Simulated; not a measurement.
# La2Os4, PBE: a self-consistent calculation at fixed positions

Program: an electronic-structure code (development build), plane waves with its own PAW datasets. The cell is strained, with displaced atoms. It was generated, and needn't be a real material.

## Input

Lengths are in Å, energies in eV and positions fractional. Keys for the starting density, mixing and convergence are left out.

```yaml
crystal:
  lattice:
    - [-0.012413, 3.79071, 3.890968]
    - [3.878936, -0.007398, 3.885952]
    - [3.864206, 3.770965, 0.007332]
  atoms:
    - { symbol: La, position: [0.989374, 0.0021, 0.997265] }
    - { symbol: La, position: [0.248294, 0.249833, 0.250858] }
    - { symbol: Os, position: [0.652653, 0.595499, 0.614868] }
    - { symbol: Os, position: [0.113595, 0.621895, 0.648492] }
    - { symbol: Os, position: [0.636816, 0.602236, 0.093193] }
    - { symbol: Os, position: [0.650889, 0.092316, 0.632324] }
kpoints:
  mp_grid: { grid: [4, 4, 4], shift: [0.5, 0.5, 0.0] }
magnetization:
  spin_polarized: false
scf:
  occupations: { method: fermi_dirac }
  lower_state_search: "off"
hamiltonian:
  pseudopotentials: { kind: paw }
  xc: pbe
basis:
  ecutwfc: 420
```

## Result

- Free energy: -58038.0290 eV per cell, -9673.0048 eV per atom (its zero depends on the PAW datasets)
- Energy extrapolated to zero smearing: -58037.9145 eV per cell
- Valence electrons: 86
- k-points at the start of the run: 32
- Spin: not polarised

Electrons near each atom are the smooth valence density's integral over a sphere (radii in Å: La 1.40, Os 1.40). The spheres may overlap, only waves up to 11 Å⁻¹ are summed, and the values aren't ionic charges.

| Atom | Electrons |
|---|---|
| La 1 | 8.47 |
| La 2 | 8.44 |
| Os 3 | 14.97 |
| Os 4 | 15.00 |
| Os 5 | 15.01 |
| Os 6 | 14.98 |

Long-wave Fourier components of the smooth valence density, as its integral over the cell times exp(-iG·r), in electrons:

| h k l | d, Å | Re | Im |
|---|---|---|---|
| 1 0 0 | 4.458 | -6.05 | 14.9 |
| 0 1 0 | 4.450 | -11.7 | 9.15 |
| 1 1 1 | 4.439 | -9.16 | -10.9 |
| 0 0 1 | 4.427 | -7.77 | 13.5 |
| 1 1 0 | 3.885 | -0.61 | 0.21 |
| 0 1 1 | 3.878 | -4.25 | -0.32 |
| 1 0 1 | 3.784 | -4.10 | 0.63 |
| 1 2 1 | 2.745 | 6.40 | -0.62 |
| 1 0 -1 | 2.744 | 6.88 | -2.21 |
| 1 -1 0 | 2.718 | 6.33 | -1.79 |
| 2 1 1 | 2.715 | 6.24 | 1.38 |
| 0 1 -1 | 2.706 | 6.53 | 0.71 |
| 1 1 2 | 2.699 | 7.18 | -6.54 |
| 2 1 0 | 2.340 | 11.0 | 12.5 |

This state isn't known to be the ground state.
